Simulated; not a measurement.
# H4PtNa2NBiCa3, PBE: a self-consistent calculation at fixed positions

Program: an electronic-structure code (development build), plane waves with its own PAW datasets. The cell is a stack of two films. It was generated, and needn't be a real material.

## Input

Lengths are in Å, energies in eV and positions fractional. Keys for the starting density, mixing and convergence are left out.

```yaml
crystal:
  lattice:
    - [4.867775, -0.00986, -0.024929]
    - [-0.216176, -4.844921, -0.034684]
    - [-0.044774, 0.064513, 8.889417]
  atoms:
    - { symbol: H, position: [0.60064, 0.800945, 0.091173] }
    - { symbol: H, position: [0.883388, 0.513323, 0.334184] }
    - { symbol: H, position: [0.101244, 0.30515, 0.15209] }
    - { symbol: H, position: [0.314284, 0.091487, 0.331794] }
    - { symbol: Pt, position: [0.103486, 0.31943, 0.336131] }
    - { symbol: Na, position: [0.616758, 0.304771, 0.126802] }
    - { symbol: Na, position: [0.106489, 0.808204, 0.121987] }
    - { symbol: "N", position: [0.632004, 0.640116, 0.59308] }
    - { symbol: Bi, position: [0.150358, 0.138119, 0.85195] }
    - { symbol: Ca, position: [0.141657, 0.638833, 0.58976] }
    - { symbol: Ca, position: [0.633024, 0.632724, 0.853445] }
    - { symbol: Ca, position: [0.642885, 0.128407, 0.594689] }
kpoints:
  mp_grid: { grid: [4, 4, 2], shift: [0.5, 0.5, 0.5] }
magnetization:
  spin_polarized: true
scf:
  occupations: { method: fermi_dirac }
hamiltonian:
  pseudopotentials: { kind: paw }
  xc: pbe
basis:
  ecutwfc: 420
```

## Result

- Free energy: -33793.8585 eV per cell, -2816.1549 eV per atom (its zero depends on the PAW datasets)
- Energy extrapolated to zero smearing: -33793.8256 eV per cell
- Valence electrons: 90
- k-points at the start of the run: 16
- Spin: collinear, with every site's spin moment under 0.01 μB

Electrons near each atom are the smooth valence density's integral over a sphere (radii in Å: H 0.66, Pt 1.40, Na 1.40, N 1.02, Bi 1.40, Ca 1.40). The spheres may overlap, only waves up to 11 Å⁻¹ are summed, and the values aren't ionic charges.

| Atom | Electrons |
|---|---|
| H 1 | 0.63 |
| H 2 | 0.86 |
| H 3 | 0.67 |
| H 4 | 0.78 |
| Pt 5 | 17.52 |
| Na 6 | 8.30 |
| Na 7 | 8.33 |
| N 8 | 4.68 |
| Bi 9 | 12.99 |
| Ca 10 | 8.61 |
| Ca 11 | 8.58 |
| Ca 12 | 8.53 |

Long-wave Fourier components of the smooth valence density, as its integral over the cell times exp(-iG·r), in electrons:

| h k l | d, Å | Re | Im |
|---|---|---|---|
| 0 0 1 | 8.888 | -1.80 | 1.48 |
| 1 0 0 | 4.863 | 10.8 | -8.93 |
| 0 1 0 | 4.845 | -6.43 | -12.9 |
| 0 0 2 | 4.444 | -5.00 | -2.62 |
| 1 0 -1 | 4.286 | 3.82 | 10.6 |
| 0 1 -1 | 4.280 | 17.9 | -3.44 |
| 1 0 1 | 4.247 | -8.84 | -10.3 |
| 0 1 1 | 4.228 | -4.14 | 7.83 |
| 1 -1 0 | 3.508 | 4.84 | -0.79 |
| 1 1 0 | 3.361 | -2.35 | -7.00 |
| 0 1 -2 | 3.299 | -13.6 | 9.69 |
| 1 0 -2 | 3.298 | -18.0 | -6.57 |
| 1 -1 1 | 3.266 | 12.3 | -5.95 |
| 1 0 2 | 3.263 | 6.13 | 16.8 |

This state isn't known to be the ground state.
